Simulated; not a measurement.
# Br2Rb2F8, r2SCAN: a self-consistent calculation at fixed positions

Program: an electronic-structure code (development build), plane waves with its own PAW datasets. The cell is disordered. It was generated, and needn't be a real material.

## Input

Lengths are in Å, energies in eV and positions fractional. Keys for the starting density, mixing and convergence are left out.

```yaml
crystal:
  lattice:
    - [6.104075, 3.089413, 1.878212]
    - [-0.459739, 5.440086, -0.839324]
    - [-0.513258, 0.139494, 6.738744]
  atoms:
    - { symbol: Br, position: [0.484755, 0.373118, 0.183057] }
    - { symbol: Br, position: [0.157563, 0.397755, 0.53131] }
    - { symbol: Rb, position: [0.623119, 0.56864, 0.62626] }
    - { symbol: Rb, position: [0.983743, 0.006156, 0.868038] }
    - { symbol: F, position: [0.218745, 0.70275, 0.126356] }
    - { symbol: F, position: [0.326531, 0.061607, 0.223683] }
    - { symbol: F, position: [0.714377, 0.828254, 0.218206] }
    - { symbol: F, position: [0.058192, 0.8121, 0.404184] }
    - { symbol: F, position: [0.533993, 0.122359, 0.851985] }
    - { symbol: F, position: [0.293312, 0.886398, 0.445544] }
    - { symbol: F, position: [0.769033, 0.98367, 0.459843] }
    - { symbol: F, position: [0.46345, 0.123613, 0.578875] }
kpoints:
  mp_grid: { grid: [3, 4, 3], shift: [0.0, 0.0, 0.0] }
magnetization:
  spin_polarized: false
scf:
  occupations: { method: fermi_dirac }
  lower_state_search: "off"
hamiltonian:
  pseudopotentials: { kind: paw }
  xc: r2scan
basis:
  ecutwfc: 500
```

## Result

- Free energy: -18601.7771 eV per cell, -1550.1481 eV per atom (its zero depends on the PAW datasets)
- Energy extrapolated to zero smearing: -18601.5542 eV per cell
- Valence electrons: 88
- k-points at the start of the run: 19
- Spin: not polarised

Electrons near each atom are the smooth valence density's integral over a sphere (radii in Å: Br 1.40, Rb 1.40, F 0.96). The spheres may overlap, only waves up to 11 Å⁻¹ are summed, and the values aren't ionic charges.

| Atom | Electrons |
|---|---|
| Br 1 | 5.63 |
| Br 2 | 5.80 |
| Rb 3 | 7.44 |
| Rb 4 | 7.44 |
| F 5 | 6.53 |
| F 6 | 6.49 |
| F 7 | 6.50 |
| F 8 | 6.46 |
| F 9 | 6.53 |
| F 10 | 6.51 |
| F 11 | 6.46 |
| F 12 | 6.50 |

Long-wave Fourier components of the smooth valence density, as its integral over the cell times exp(-iG·r), in electrons:

| h k l | d, Å | Re | Im |
|---|---|---|---|
| 1 0 0 | 6.492 | -11.6 | -7.72 |
| 0 0 1 | 6.471 | -16.4 | -10.6 |
| 1 0 1 | 5.338 | -8.79 | -0.35 |
| 0 1 0 | 5.127 | 23.3 | 7.25 |
| 1 1 0 | 4.967 | -0.26 | 14.5 |
| 0 1 -1 | 4.493 | -17.0 | -0.18 |
| 1 0 -1 | 4.079 | 9.22 | 2.23 |
| 1 1 1 | 3.944 | 7.60 | 2.14 |
| 1 1 -1 | 3.937 | 3.19 | 0.85 |
| 0 1 1 | 3.668 | 9.68 | -6.79 |
| 1 -1 1 | 3.492 | -1.09 | 2.87 |
| 1 -1 0 | 3.471 | -1.11 | -12.1 |
| 2 1 0 | 3.325 | 7.46 | -3.75 |
| 2 0 1 | 3.266 | 9.39 | 20.6 |

This state isn't known to be the ground state.
